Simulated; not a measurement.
# As4H8, PBE: a self-consistent calculation at fixed positions

Program: an electronic-structure code (development build), plane waves with its own PAW datasets. The cell is a known structure type with other elements put in, at an estimated volume. It was generated, and needn't be a real material.

## Input

Lengths are in Å, energies in eV and positions fractional. Keys for the starting density, mixing and convergence are left out.

```yaml
crystal:
  lattice:
    - [4.578781, 0.0, 0.0]
    - [0.0, 5.826221, 0.0]
    - [0.0, 0.0, 5.038109]
  atoms:
    - { symbol: As, position: [0.0, 0.375, 0.25] }
    - { symbol: As, position: [0.5, 0.125, 0.75] }
    - { symbol: As, position: [0.0, 0.625, 0.75] }
    - { symbol: As, position: [0.5, 0.875, 0.25] }
    - { symbol: H, position: [0.245, 0.125, 0.083] }
    - { symbol: H, position: [0.255, 0.375, 0.583] }
    - { symbol: H, position: [0.745, 0.375, 0.917] }
    - { symbol: H, position: [0.755, 0.125, 0.417] }
    - { symbol: H, position: [0.755, 0.875, 0.917] }
    - { symbol: H, position: [0.745, 0.625, 0.417] }
    - { symbol: H, position: [0.255, 0.625, 0.083] }
    - { symbol: H, position: [0.245, 0.875, 0.583] }
kpoints:
  mp_grid: { grid: [4, 3, 4], shift: [0.0, 0.0, 0.5] }
magnetization:
  spin_polarized: false
scf:
  occupations: { method: fermi_dirac }
  lower_state_search: "off"
hamiltonian:
  pseudopotentials: { kind: paw }
  xc: pbe
basis:
  ecutwfc: 420
```

## Result

- Free energy: -19543.5224 eV per cell, -1628.6269 eV per atom (its zero depends on the PAW datasets)
- Energy extrapolated to zero smearing: -19543.4717 eV per cell
- Valence electrons: 68
- k-points at the start of the run: 12
- Spin: not polarised

Electrons near each atom are the smooth valence density's integral over a sphere (radii in Å: As 1.40, H 0.66). The spheres may overlap, only waves up to 11 Å⁻¹ are summed, and the values aren't ionic charges.

| Atom | Electrons |
|---|---|
| As 1 | 13.84 |
| As 2 | 13.84 |
| As 3 | 13.84 |
| As 4 | 13.84 |
| H 5 | 0.57 |
| H 6 | 0.57 |
| H 7 | 0.57 |
| H 8 | 0.57 |
| H 9 | 0.57 |
| H 10 | 0.57 |
| H 11 | 0.57 |
| H 12 | 0.57 |

Long-wave Fourier components of the smooth valence density, as its integral over the cell times exp(-iG·r), in electrons:

| h k l | d, Å | Re | Im |
|---|---|---|---|
| 1 1 0 | 3.600 | -31.2 | 0.00 |
| 1 -1 0 | 3.600 | -31.2 | 0.00 |
| 1 1 1 | 2.929 | -27.8 | 0.00 |
| 1 1 -1 | 2.929 | 27.8 | 0.00 |
| 1 -1 1 | 2.929 | 27.8 | 0.00 |
| 1 -1 -1 | 2.929 | -27.8 | 0.00 |
| 0 2 0 | 2.913 | -0.04 | 0.00 |
| 0 2 1 | 2.522 | 33.0 | 0.00 |
| 0 2 -1 | 2.522 | -33.0 | 0.00 |
| 0 0 2 | 2.519 | -33.1 | 0.00 |
| 2 0 0 | 2.289 | 28.5 | 0.00 |
| 1 2 1 | 2.209 | -3.19 | 0.00 |
| 1 2 -1 | 2.209 | -3.19 | 0.00 |
| 1 -2 1 | 2.209 | 3.19 | 0.00 |

This state isn't known to be the ground state.
